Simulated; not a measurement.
# Zn2C4I8, r2SCAN: a self-consistent calculation at fixed positions

Program: an electronic-structure code (development build), plane waves with its own PAW datasets. The cell is a known structure type with other elements put in, at an estimated volume. It was generated, and needn't be a real material.

## Input

Lengths are in Å, energies in eV and positions fractional. Keys for the starting density, mixing and convergence are left out.

```yaml
crystal:
  lattice:
    - [0.0, 5.851138, 5.851138]
    - [5.851138, 0.0, 5.851138]
    - [5.851138, 5.851138, 0.0]
  atoms:
    - { symbol: Zn, position: [0.0, 0.0, 0.0] }
    - { symbol: Zn, position: [0.25, 0.25, 0.25] }
    - { symbol: C, position: [0.625, 0.625, 0.625] }
    - { symbol: C, position: [0.125, 0.625, 0.625] }
    - { symbol: C, position: [0.625, 0.625, 0.125] }
    - { symbol: C, position: [0.625, 0.125, 0.625] }
    - { symbol: I, position: [0.3842, 0.3842, 0.3842] }
    - { symbol: I, position: [0.4026, 0.8658, 0.8658] }
    - { symbol: I, position: [0.3842, 0.3842, 0.8474] }
    - { symbol: I, position: [0.8658, 0.4026, 0.8658] }
    - { symbol: I, position: [0.8474, 0.3842, 0.3842] }
    - { symbol: I, position: [0.8658, 0.8658, 0.8658] }
    - { symbol: I, position: [0.3842, 0.8474, 0.3842] }
    - { symbol: I, position: [0.8658, 0.8658, 0.4026] }
kpoints:
  mp_grid: { grid: [3, 3, 3], shift: [0.0, 0.0, 0.0] }
magnetization:
  spin_polarized: false
scf:
  occupations: { method: gaussian, width: 0.1628 }
  lower_state_search: "off"
hamiltonian:
  pseudopotentials: { kind: paw }
  xc: r2scan
basis:
  ecutwfc: 500
```

## Result

- Free energy: -67860.3066 eV per cell, -4847.1648 eV per atom (its zero depends on the PAW datasets)
- Energy extrapolated to zero smearing: -67860.2052 eV per cell
- Valence electrons: 176
- k-points at the start of the run: 4
- Spin: not polarised

Electrons near each atom are the smooth valence density's integral over a sphere (radii in Å: Zn 1.40, C 1.06, I 1.40). The spheres may overlap, only waves up to 11 Å⁻¹ are summed, and the values aren't ionic charges.

| Atom | Electrons |
|---|---|
| Zn 1 | 11.07 |
| Zn 2 | 11.07 |
| C 3 | 2.99 |
| C 4 | 2.99 |
| C 5 | 2.99 |
| C 6 | 2.99 |
| I 7 | 14.99 |
| I 8 | 14.99 |
| I 9 | 14.99 |
| I 10 | 14.99 |
| I 11 | 14.99 |
| I 12 | 14.99 |
| I 13 | 14.99 |
| I 14 | 14.99 |

Long-wave Fourier components of the smooth valence density, as its integral over the cell times exp(-iG·r), in electrons:

| h k l | d, Å | Re | Im |
|---|---|---|---|
| 0 0 1 | 6.756 | -1.41 | 1.41 |
| 0 1 0 | 6.756 | -1.41 | 1.41 |
| 1 0 0 | 6.756 | -1.41 | 1.41 |
| 1 1 1 | 6.756 | -1.41 | -1.41 |
| 0 1 -1 | 4.137 | 20.5 | 0.00 |
| 1 0 -1 | 4.137 | 20.5 | 0.00 |
| 1 1 2 | 4.137 | 20.5 | 0.00 |
| 1 2 1 | 4.137 | 20.5 | 0.00 |
| 1 -1 0 | 4.137 | 20.5 | 0.00 |
| 2 1 1 | 4.137 | 20.5 | 0.00 |
| 0 1 2 | 3.528 | 10.8 | 10.8 |
| 0 2 1 | 3.528 | 10.8 | 10.8 |
| 1 0 2 | 3.528 | 10.8 | 10.8 |
| 1 2 2 | 3.528 | 10.8 | -10.8 |

This state isn't known to be the ground state.
